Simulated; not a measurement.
# Be4Sr, r2SCAN: a self-consistent calculation at fixed positions

Program: an electronic-structure code (development build), plane waves with its own PAW datasets. The cell is a known structure type with other elements put in, at an estimated volume. It was generated, and needn't be a real material.

## Input

Lengths are in Å, energies in eV and positions fractional. Keys for the starting density, mixing and convergence are left out.

```yaml
crystal:
  lattice:
    - [0.0, 4.067356, 0.0]
    - [4.067356, 0.0, 0.0]
    - [2.033678, 2.033678, -5.076811]
  atoms:
    - { symbol: Be, position: [0.75, 0.25, 0.5] }
    - { symbol: Be, position: [0.25, 0.75, 0.5] }
    - { symbol: Be, position: [0.39572, 0.39572, 0.20856] }
    - { symbol: Be, position: [0.60428, 0.60428, 0.79144] }
    - { symbol: Sr, position: [0.0, 0.0, 0.0] }
kpoints:
  mp_grid: { grid: [5, 5, 4], shift: [0.0, 0.0, 0.5] }
magnetization:
  spin_polarized: false
scf:
  occupations: { method: fermi_dirac }
  lower_state_search: "off"
hamiltonian:
  pseudopotentials: { kind: paw }
  xc: r2scan
basis:
  ecutwfc: 500
```

## Result

- Free energy: -3925.7618 eV per cell, -785.1524 eV per atom (its zero depends on the PAW datasets)
- Energy extrapolated to zero smearing: -3925.7110 eV per cell
- Valence electrons: 18
- k-points at the start of the run: 30
- Spin: not polarised

Electrons near each atom are the smooth valence density's integral over a sphere (radii in Å: Be 1.31, Sr 1.40). The spheres may overlap, only waves up to 11 Å⁻¹ are summed, and the values aren't ionic charges.

| Atom | Electrons |
|---|---|
| Be 1 | 1.47 |
| Be 2 | 1.47 |
| Be 3 | 1.71 |
| Be 4 | 1.71 |
| Sr 5 | 8.11 |

Long-wave Fourier components of the smooth valence density, as its integral over the cell times exp(-iG·r), in electrons:

| h k l | d, Å | Re | Im |
|---|---|---|---|
| 0 0 1 | 5.077 | 5.39 | 0.00 |
| 0 1 0 | 3.776 | 4.38 | 0.00 |
| 0 1 1 | 3.776 | 4.38 | 0.00 |
| 1 0 0 | 3.776 | 4.38 | 0.00 |
| 1 0 1 | 3.776 | 4.38 | 0.00 |
| 1 1 1 | 2.876 | 4.49 | 0.00 |
| 1 -1 0 | 2.876 | 4.49 | 0.00 |
| 0 1 2 | 2.602 | 4.00 | 0.00 |
| 0 1 -1 | 2.602 | 4.01 | 0.00 |
| 1 0 2 | 2.602 | 4.00 | 0.00 |
| 1 0 -1 | 2.602 | 4.01 | 0.00 |
| 0 0 2 | 2.538 | 3.81 | 0.00 |
| 1 1 0 | 2.502 | 4.24 | 0.00 |
| 1 1 2 | 2.502 | 4.24 | 0.00 |

This state isn't known to be the ground state.
